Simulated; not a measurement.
# Ni2TaO3, PBE with spin-orbit coupling: a self-consistent calculation at fixed positions

Program: an electronic-structure code (development build), plane waves with its own PAW datasets. The cell is a known structure type with other elements put in, at an estimated volume. It was generated, and needn't be a real material.

## Input

Lengths are in Å, energies in eV and positions fractional. Keys for the starting density, mixing and convergence are left out.

```yaml
crystal:
  lattice:
    - [2.595747, 4.495965, 0.0]
    - [-2.595747, 4.495965, 0.0]
    - [0.0, 0.0, 3.490917]
  atoms:
    - { symbol: Ni, position: [0.3333, 0.3334, 0.5], spin: 2, spin_axis: [0.0, 0.0, 1.0] }
    - { symbol: Ni, position: [0.6666, 0.6667, 0.5], spin: -2, spin_axis: [0.0, 0.0, 1.0] }
    - { symbol: Ta, position: [0.0, 0.0, 0.0] }
    - { symbol: O, position: [0.5, 0.5, 0.0] }
    - { symbol: O, position: [0.5, 0.0, 0.0] }
    - { symbol: O, position: [0.0, 0.5, 0.0] }
kpoints:
  mp_grid: { grid: [4, 4, 5], shift: [0.0, 0.0, 0.5] }
magnetization:
  noncollinear: true
  spin_orbit: true
scf:
  occupations: { method: fermi_dirac }
hamiltonian:
  pseudopotentials: { kind: paw_fr }
  xc: pbe
basis:
  ecutwfc: 420
```

## Result

- Free energy: -23329.7568 eV per cell, -3888.2928 eV per atom (its zero depends on the PAW datasets)
- Energy extrapolated to zero smearing: -23329.6412 eV per cell
- Valence electrons: 67
- k-points at the start of the run: 30
- Spin: spinor wavefunctions
- Total spin moment of the cell: about (0.0, 0.0, 0.0) μB

Electrons near each atom are the smooth valence density's integral over a sphere (radii in Å: Ni 1.38, Ta 1.40, O 0.95). The spheres may overlap, only waves up to 11 Å⁻¹ are summed, and the values aren't ionic charges. The spin moments are the program's own, under a smooth weight round each atom that overlaps its neighbours', so an atom can show some of a neighbour's spin and they needn't add up to the total.

| Atom | Electrons | Spin moment (x, y, z), μB |
|---|---|---|
| Ni 1 | 16.99 | 0.00, 0.00, 0.97 |
| Ni 2 | 16.99 | 0.00, 0.00, -0.97 |
| Ta 3 | 10.37 | 0.00, 0.00, 0.00 |
| O 4 | 5.46 | 0.00, 0.00, 0.00 |
| O 5 | 5.46 | 0.00, 0.00, 0.00 |
| O 6 | 5.46 | 0.00, 0.00, 0.00 |

Long-wave Fourier components of the smooth valence density, as its integral over the cell times exp(-iG·r), in electrons:

| h k l | d, Å | Re | Im |
|---|---|---|---|
| 0 1 0 | 4.496 | -11.8 | 0.00 |
| 1 0 0 | 4.496 | -11.8 | 0.00 |
| 1 1 0 | 4.496 | -11.8 | 0.00 |
| 0 0 1 | 3.491 | -7.14 | 0.00 |
| 0 1 1 | 2.757 | 14.4 | 0.00 |
| 0 1 -1 | 2.757 | 14.4 | 0.00 |
| 1 0 1 | 2.757 | 14.4 | 0.00 |
| 1 0 -1 | 2.757 | 14.4 | 0.00 |
| 1 1 1 | 2.757 | 14.4 | 0.00 |
| 1 1 -1 | 2.757 | 14.4 | 0.00 |
| 1 -1 0 | 2.596 | 26.5 | 0.02 |
| 1 2 0 | 2.596 | 26.5 | -0.01 |
| 2 1 0 | 2.596 | 26.5 | 0.01 |
| 0 2 0 | 2.248 | 3.20 | 0.01 |

This state isn't known to be the ground state.
